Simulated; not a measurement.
# HfNi2Sn, a composed functional: a self-consistent calculation at fixed positions

Program: an electronic-structure code (development build), plane waves with its own PAW datasets. The cell is a known structure type with other elements put in, at an estimated volume. It was generated, and needn't be a real material.

## Input

Lengths are in Å, energies in eV and positions fractional. Keys for the starting density, mixing and convergence are left out.

```yaml
crystal:
  lattice:
    - [0.0, 3.13445, 3.13445]
    - [3.13445, 0.0, 3.13445]
    - [3.13445, 3.13445, 0.0]
  atoms:
    - { symbol: Hf, position: [0.0, 0.0, 0.0] }
    - { symbol: Ni, position: [0.25, 0.25, 0.25] }
    - { symbol: Ni, position: [0.75, 0.75, 0.75] }
    - { symbol: Sn, position: [0.5, 0.5, 0.5] }
kpoints:
  mp_grid: { grid: [5, 5, 5], shift: [0.0, 0.0, 0.0] }
magnetization:
  spin_polarized: false
scf:
  occupations: { method: fermi_dirac }
  lower_state_search: "off"
hamiltonian:
  pseudopotentials: { kind: paw }
  xc: { exchange: r2scan, correlation: pbe }
basis:
  ecutwfc: 500
```

## Result

- Free energy: -33460.3860 eV per cell, -8365.0965 eV per atom (its zero depends on the PAW datasets)
- Energy extrapolated to zero smearing: -33460.3654 eV per cell
- Valence electrons: 76
- k-points at the start of the run: 10
- Spin: not polarised

Electrons near each atom are the smooth valence density's integral over a sphere (radii in Å: Hf 1.40, Ni 1.38, Sn 1.40). The spheres may overlap, only waves up to 11 Å⁻¹ are summed, and the values aren't ionic charges.

| Atom | Electrons |
|---|---|
| Hf 1 | 24.05 |
| Ni 2 | 17.92 |
| Ni 3 | 17.92 |
| Sn 4 | 12.47 |

Long-wave Fourier components of the smooth valence density, as its integral over the cell times exp(-iG·r), in electrons:

| h k l | d, Å | Re | Im |
|---|---|---|---|
| 0 0 1 | 3.619 | 9.95 | 0.00 |
| 0 1 0 | 3.619 | 9.95 | 0.00 |
| 1 0 0 | 3.619 | 9.95 | 0.00 |
| 1 1 1 | 3.619 | 9.95 | 0.00 |
| 0 1 1 | 3.134 | -1.61 | 0.00 |
| 1 0 1 | 3.134 | -1.61 | 0.00 |
| 1 1 0 | 3.134 | -1.61 | 0.00 |
| 0 1 -1 | 2.216 | 42.2 | 0.00 |
| 1 0 -1 | 2.216 | 42.2 | 0.00 |
| 1 1 2 | 2.216 | 42.2 | 0.00 |
| 1 2 1 | 2.216 | 42.2 | 0.00 |
| 1 -1 0 | 2.216 | 42.2 | 0.00 |
| 2 1 1 | 2.216 | 42.2 | 0.00 |
| 0 1 2 | 1.890 | 6.49 | 0.00 |

This state isn't known to be the ground state.
